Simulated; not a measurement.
# CH3, PBE: a self-consistent calculation at fixed positions

Program: an electronic-structure code (development build), plane waves with its own PAW datasets. The system is an isolated atom, molecule or cluster in a periodic box.

## Input

Lengths are in Å, energies in eV and positions fractional. Keys for the starting density, mixing and convergence are left out.

```yaml
crystal:
  lattice:
    - [12.304042, 0.0, 0.0]
    - [0.0, 12.304042, 0.0]
    - [0.0, 0.0, 12.304042]
  atoms:
    - { symbol: C, position: [0.5, 0.5, 0.5] }
    - { symbol: H, position: [0.583071931, 0.5, 0.5] }
    - { symbol: H, position: [0.458464035, 0.571942402, 0.5] }
    - { symbol: H, position: [0.458464035, 0.428057598, 0.5] }
kpoints:
  mp_grid: { grid: [1, 1, 1], shift: [0.0, 0.0, 0.0] }
magnetization:
  spin_polarized: true
scf:
  occupations: { method: fermi_dirac }
hamiltonian:
  pseudopotentials: { kind: paw }
  xc: pbe
basis:
  ecutwfc: 420
```

## Result

- Free energy: -297.0942 eV per cell, -74.2735 eV per atom (its zero depends on the PAW datasets)
- Energy extrapolated to zero smearing: -297.0941 eV per cell
- Valence electrons: 7
- k-points at the start of the run: 1
- Spin: collinear
- Total spin moment of the cell: about 1.0 μB

Electrons near each atom are the smooth valence density's integral over a sphere (radii in Å: C 1.06, H 0.66). The spheres may overlap, only waves up to 11 Å⁻¹ are summed, and the values aren't ionic charges. The spin moments are the program's own, from other spheres that don't overlap.

| Atom | Electrons | Spin moment, μB |
|---|---|---|
| C 1 | 4.41 | 0.15 |
| H 2 | 0.96 | -0.01 |
| H 3 | 0.96 | -0.01 |
| H 4 | 0.96 | -0.01 |

Long-wave Fourier components of the smooth valence density, as its integral over the cell times exp(-iG·r), in electrons:

| h k l | d, Å | Re | Im |
|---|---|---|---|
| 0 0 1 | 12.304 | -6.76 | 0.00 |
| 0 1 0 | 12.304 | -6.61 | 0.00 |
| 1 0 0 | 12.304 | -6.61 | -0.01 |
| 0 1 1 | 8.700 | 6.39 | 0.00 |
| 0 1 -1 | 8.700 | 6.39 | 0.00 |
| 1 0 1 | 8.700 | 6.39 | 0.01 |
| 1 0 -1 | 8.700 | 6.39 | 0.01 |
| 1 1 0 | 8.700 | 6.25 | -0.03 |
| 1 -1 0 | 8.700 | 6.25 | -0.03 |
| 1 1 1 | 7.104 | -6.04 | 0.03 |
| 1 1 -1 | 7.104 | -6.04 | 0.03 |
| 1 -1 1 | 7.104 | -6.04 | 0.03 |
| 1 -1 -1 | 7.104 | -6.04 | 0.03 |
| 0 0 2 | 6.152 | 6.13 | 0.00 |

This state isn't known to be the ground state.
